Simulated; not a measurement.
# Tl2Er2S4, a composed functional: a self-consistent calculation at fixed positions

Program: an electronic-structure code (development build), plane waves with its own PAW datasets. The cell is a crystal's, with a point defect. It was generated, and needn't be a real material.

## Input

Lengths are in Å, energies in eV and positions fractional. Keys for the starting density, mixing and convergence are left out.

```yaml
crystal:
  lattice:
    - [6.083608, 3.373204, 0.018086]
    - [-2.024975, 3.368192, -0.005867]
    - [-2.00377, 1.122156, 7.258246]
  atoms:
    - { symbol: Tl, position: [0.027326, 0.937201, 0.058874] }
    - { symbol: Er, position: [0.514072, 0.565456, 0.997232] }
    - { symbol: S, position: [0.159145, 0.667689, 0.783211] }
    - { symbol: S, position: [0.611497, 0.020772, 0.782489] }
    - { symbol: S, position: [0.371321, 0.011816, 0.155361] }
    - { symbol: S, position: [0.876491, 0.448056, 0.226695] }
    - { symbol: Tl, position: [0.231609, 0.329184, 0.451264] }
    - { symbol: Er, position: [0.726044, 0.712454, 0.462327] }
kpoints:
  mp_grid: { grid: [3, 5, 3], shift: [0.0, 0.5, 0.0] }
magnetization:
  spin_polarized: false
scf:
  occupations: { method: fermi_dirac }
  lower_state_search: "off"
hamiltonian:
  pseudopotentials: { kind: paw }
  xc: { exchange: { pbe: 0.48, rpbe: 0.52 }, correlation: pbesol }
basis:
  ecutwfc: 420
```

## Result

- Free energy: -50778.9506 eV per cell, -6347.3688 eV per atom (its zero depends on the PAW datasets)
- Energy extrapolated to zero smearing: -50778.3759 eV per cell
- Valence electrons: 94
- k-points at the start of the run: 23
- Spin: not polarised

Electrons near each atom are the smooth valence density's integral over a sphere (radii in Å: Tl 1.40, Er 1.40, S 1.32). The spheres may overlap, only waves up to 11 Å⁻¹ are summed, and the values aren't ionic charges.

| Atom | Electrons |
|---|---|
| Tl 1 | 11.44 |
| Er 2 | 20.34 |
| S 3 | 5.18 |
| S 4 | 5.44 |
| S 5 | 5.53 |
| S 6 | 5.54 |
| Tl 7 | 11.23 |
| Er 8 | 19.90 |

Long-wave Fourier components of the smooth valence density, as the integral over the cell of the density times exp(-iG·r), in electrons:

| h k l | d, Å | Re | Im |
|---|---|---|---|
| 0 0 1 | 7.264 | 6.35 | -11.0 |
| 1 0 0 | 6.871 | -11.5 | 7.01 |
| 1 0 -1 | 5.421 | -11.1 | -4.44 |
| 1 0 1 | 4.650 | -7.00 | -14.4 |
| 0 1 0 | 3.794 | -13.2 | 19.7 |
| 0 1 1 | 3.789 | 0.27 | 2.74 |
| 0 0 2 | 3.632 | 32.2 | 5.81 |
| 2 0 0 | 3.435 | -0.73 | -11.5 |
| 1 0 -2 | 3.435 | -7.19 | 12.2 |
| 1 -1 -1 | 3.426 | 2.61 | 5.83 |
| 1 1 0 | 3.330 | -4.98 | -8.57 |
| 1 -1 0 | 3.313 | 32.3 | 1.72 |
| 2 0 -1 | 3.307 | 34.1 | -0.71 |
| 1 1 1 | 3.219 | 29.9 | 2.20 |

This state isn't known to be the ground state. Spin polarisation was switched off, and a magnetic state may lie much lower.
